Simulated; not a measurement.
# TiAu, r2SCAN +U with spin-orbit coupling: a self-consistent calculation at fixed positions

Program: an electronic-structure code (development build), plane waves with its own PAW datasets. The cell is a known structure type with other elements put in, then strained and with its atoms displaced. It was generated, and needn't be a real material.

## Input

Lengths are in Å, energies in eV and positions fractional. Keys for the starting density, mixing and convergence are left out.

```yaml
crystal:
  lattice:
    - [3.27978, 0.050737, -0.051207]
    - [0.050737, 3.195619, -0.077532]
    - [-0.051207, -0.077532, 3.316252]
  atoms:
    - { symbol: Ti, position: [0.485507, 0.489052, 0.50466] }
    - { symbol: Au, position: [0.00047, 0.005829, 0.010262] }
kpoints:
  mp_grid: { grid: [6, 6, 5], shift: [0.5, 0.0, 0.5] }
magnetization:
  noncollinear: true
  spin_orbit: true
scf:
  occupations: { method: gaussian, width: 0.0102 }
hamiltonian:
  pseudopotentials: { kind: paw_fr }
  xc: r2scan
  hubbard:
    projectors: all-electron-ortho-atomic
    sites: [{ species: Au, l: d, u: 3.66, j: 0.38 }]
basis:
  ecutwfc: 500
```

## Result

- Free energy: -15642.1894 eV per cell, -7821.0947 eV per atom (its zero depends on the PAW datasets)
- Energy extrapolated to zero smearing: -15642.1893 eV per cell
- Valence electrons: 31
- k-points at the start of the run: 90
- Spin: spinor wavefunctions, with every site's spin moment under 0.01 μB

Electrons near each atom are the smooth valence density's integral over a sphere (radii in Å: Ti 1.40, Au 1.40). The spheres may overlap, only waves up to 11 Å⁻¹ are summed, and the values aren't ionic charges.

| Atom | Electrons |
|---|---|
| Ti 1 | 10.72 |
| Au 2 | 18.09 |

Eigenvalues of the Hubbard occupation matrices (spin and orbital together):

- Au 2 5d: 0.95 0.95 0.95 0.95 0.96 0.96 0.98 0.98 0.98 0.98

Long-wave Fourier components of the smooth valence density, as its integral over the cell times exp(-iG·r), in electrons:

| h k l | d, Å | Re | Im |
|---|---|---|---|
| 0 0 1 | 3.312 | 4.93 | -0.60 |
| 1 0 0 | 3.277 | 4.95 | -0.75 |
| 0 1 0 | 3.192 | 4.85 | -0.99 |
| 1 0 -1 | 2.365 | 14.8 | 1.25 |
| 0 1 -1 | 2.354 | 14.7 | 0.81 |
| 1 1 0 | 2.322 | 14.4 | 0.55 |
| 1 0 1 | 2.296 | 14.3 | -0.24 |
| 1 -1 0 | 2.253 | 13.9 | 0.41 |
| 0 1 1 | 2.246 | 13.8 | -0.64 |
| 1 1 -1 | 1.953 | 2.12 | -0.71 |
| 1 -1 1 | 1.874 | 1.76 | -0.16 |
| 1 1 1 | 1.854 | 1.70 | -1.20 |
| 1 -1 -1 | 1.852 | 1.67 | 0.37 |
| 0 0 2 | 1.656 | 8.44 | -0.84 |

A later search on this cell and these settings reached a lower state, so the state above isn't the ground state.
